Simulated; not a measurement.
# Bi2Au2Sb2Se6, r2SCAN: a self-consistent calculation at fixed positions

Program: an electronic-structure code (development build), plane waves with its own PAW datasets. The cell is a known structure type with other elements put in, then strained and with its atoms displaced. It was generated, and needn't be a real material.

## Input

Lengths are in Å, energies in eV and positions fractional. Keys for the starting density, mixing and convergence are left out.

```yaml
crystal:
  lattice:
    - [6.160786, 3.608851, -0.000152]
    - [6.158392, -3.604763, 0.002567]
    - [-1.951789, -3.604725, -7.227077]
  atoms:
    - { symbol: Bi, position: [0.055831, 0.29211, 0.761744] }
    - { symbol: Bi, position: [0.946625, 0.717501, 0.236084] }
    - { symbol: Au, position: [0.234161, 0.75486, 0.991514] }
    - { symbol: Au, position: [0.763432, 0.244446, 0.007996] }
    - { symbol: Sb, position: [0.386152, 0.03518, 0.350523] }
    - { symbol: Sb, position: [0.626196, 0.969618, 0.658342] }
    - { symbol: Se, position: [0.439294, 0.231077, 0.198403] }
    - { symbol: Se, position: [0.582253, 0.77239, 0.816067] }
    - { symbol: Se, position: [0.985598, 0.801389, 0.67125] }
    - { symbol: Se, position: [0.515293, 0.679091, 0.323281] }
    - { symbol: Se, position: [0.000346, 0.19751, 0.326306] }
    - { symbol: Se, position: [0.470631, 0.322048, 0.663405] }
kpoints:
  mp_grid: { grid: [4, 3, 3], shift: [0.5, 0.5, 0.0] }
magnetization:
  spin_polarized: false
scf:
  occupations: { method: fermi_dirac }
  lower_state_search: "off"
hamiltonian:
  pseudopotentials: { kind: paw }
  xc: r2scan
basis:
  ecutwfc: 500
```

## Result

- Free energy: -97006.2733 eV per cell, -8083.8561 eV per atom (its zero depends on the PAW datasets)
- Energy extrapolated to zero smearing: -97006.1555 eV per cell
- Valence electrons: 194
- k-points at the start of the run: 18
- Spin: not polarised

Electrons near each atom are the smooth valence density's integral over a sphere (radii in Å: Bi 1.40, Au 1.40, Sb 1.40, Se 1.40). The spheres may overlap, only waves up to 11 Å⁻¹ are summed, and the values aren't ionic charges.

| Atom | Electrons |
|---|---|
| Bi 1 | 12.57 |
| Bi 2 | 12.57 |
| Au 3 | 17.89 |
| Au 4 | 17.87 |
| Sb 5 | 14.10 |
| Sb 6 | 14.33 |
| Se 7 | 15.31 |
| Se 8 | 15.33 |
| Se 9 | 15.42 |
| Se 10 | 15.23 |
| Se 11 | 15.27 |
| Se 12 | 15.30 |

Long-wave Fourier components of the smooth valence density, as its integral over the cell times exp(-iG·r), in electrons:

| h k l | d, Å | Re | Im |
|---|---|---|---|
| 0 0 1 | 7.228 | 4.24 | -0.71 |
| 1 0 -1 | 5.973 | 19.9 | -0.66 |
| 0 1 0 | 5.971 | 20.6 | -0.19 |
| 1 1 0 | 5.947 | -0.88 | 3.93 |
| 1 0 0 | 5.418 | -17.4 | 2.26 |
| 0 1 1 | 5.412 | -19.9 | 2.38 |
| 1 1 -1 | 5.323 | 45.6 | 2.30 |
| 1 1 1 | 4.098 | 11.0 | -5.57 |
| 0 1 -1 | 4.075 | 1.50 | 2.11 |
| 1 0 -2 | 4.073 | -2.81 | -0.22 |
| 0 0 2 | 3.614 | -42.9 | 0.56 |
| 1 -1 -1 | 3.607 | -12.2 | -0.94 |
| 1 0 1 | 3.572 | -6.81 | 2.76 |
| 2 1 -1 | 3.569 | -10.1 | 0.75 |

This state isn't known to be the ground state.
